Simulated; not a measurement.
# SeMo2B2, PBE: a self-consistent calculation at fixed positions

Program: an electronic-structure code (development build), plane waves with its own PAW datasets. The cell is a known structure type with other elements put in, then strained and with its atoms displaced. It was generated, and needn't be a real material.

## Input

Lengths are in Å, energies in eV and positions fractional. Keys for the starting density, mixing and convergence are left out.

```yaml
crystal:
  lattice:
    - [0.064365, -0.064957, 3.469034]
    - [3.735252, -2.364738, 1.852538]
    - [3.768101, 2.515795, -1.709437]
  atoms:
    - { symbol: Se, position: [0.024031, 0.956903, 0.032775] }
    - { symbol: Mo, position: [0.459098, 0.721898, 0.676927], spin: 2, spin_axis: [0.92165, -0.37313, 0.10653] }
    - { symbol: Mo, position: [0.474618, 0.309995, 0.295207], spin: 2, spin_axis: [0.47446, 0.87764, -0.06815] }
    - { symbol: B, position: [0.779502, 0.723286, 0.297135] }
    - { symbol: B, position: [0.197573, 0.307395, 0.714381] }
kpoints:
  mp_grid: { grid: [6, 5, 4], shift: [0.0, 0.0, 0.0] }
magnetization:
  noncollinear: true
  spin_orbit: false
scf:
  occupations: { method: gaussian, width: 0.0143 }
hamiltonian:
  pseudopotentials: { kind: paw }
  xc: pbe
basis:
  ecutwfc: 420
```

## Result

- Free energy: -15689.3350 eV per cell, -3137.8670 eV per atom (its zero depends on the PAW datasets)
- Energy extrapolated to zero smearing: -15689.3349 eV per cell
- Valence electrons: 50
- k-points at the start of the run: 62
- Spin: spinor wavefunctions, with every site's spin moment under 0.01 μB

Electrons near each atom are the smooth valence density's integral over a sphere (radii in Å: Se 1.40, Mo 1.40, B 1.15). The spheres may overlap, only waves up to 11 Å⁻¹ are summed, and the values aren't ionic charges.

| Atom | Electrons |
|---|---|
| Se 1 | 15.52 |
| Mo 2 | 12.67 |
| Mo 3 | 12.65 |
| B 4 | 3.00 |
| B 5 | 2.75 |

Long-wave Fourier components of the smooth valence density, as its integral over the cell times exp(-iG·r), in electrons:

| h k l | d, Å | Re | Im |
|---|---|---|---|
| 0 0 1 | 4.126 | 4.13 | -3.18 |
| 0 1 0 | 3.974 | 5.72 | 3.95 |
| 0 1 1 | 3.747 | 0.79 | 0.49 |
| 1 1 0 | 3.193 | 13.4 | 1.98 |
| 1 0 -1 | 3.100 | 13.2 | 0.91 |
| 1 1 -1 | 2.865 | -4.07 | 3.05 |
| 1 0 0 | 2.761 | -2.98 | -4.40 |
| 0 1 -1 | 2.405 | 18.1 | 2.09 |
| 1 2 0 | 2.284 | 17.5 | 3.33 |
| 1 1 1 | 2.283 | 17.3 | 0.88 |
| 1 0 -2 | 2.268 | 17.1 | 2.53 |
| 0 1 2 | 2.256 | 17.3 | -0.50 |
| 0 2 1 | 2.180 | 15.6 | 2.00 |
| 1 -1 -1 | 2.167 | 16.5 | 0.10 |

This state isn't known to be the ground state.
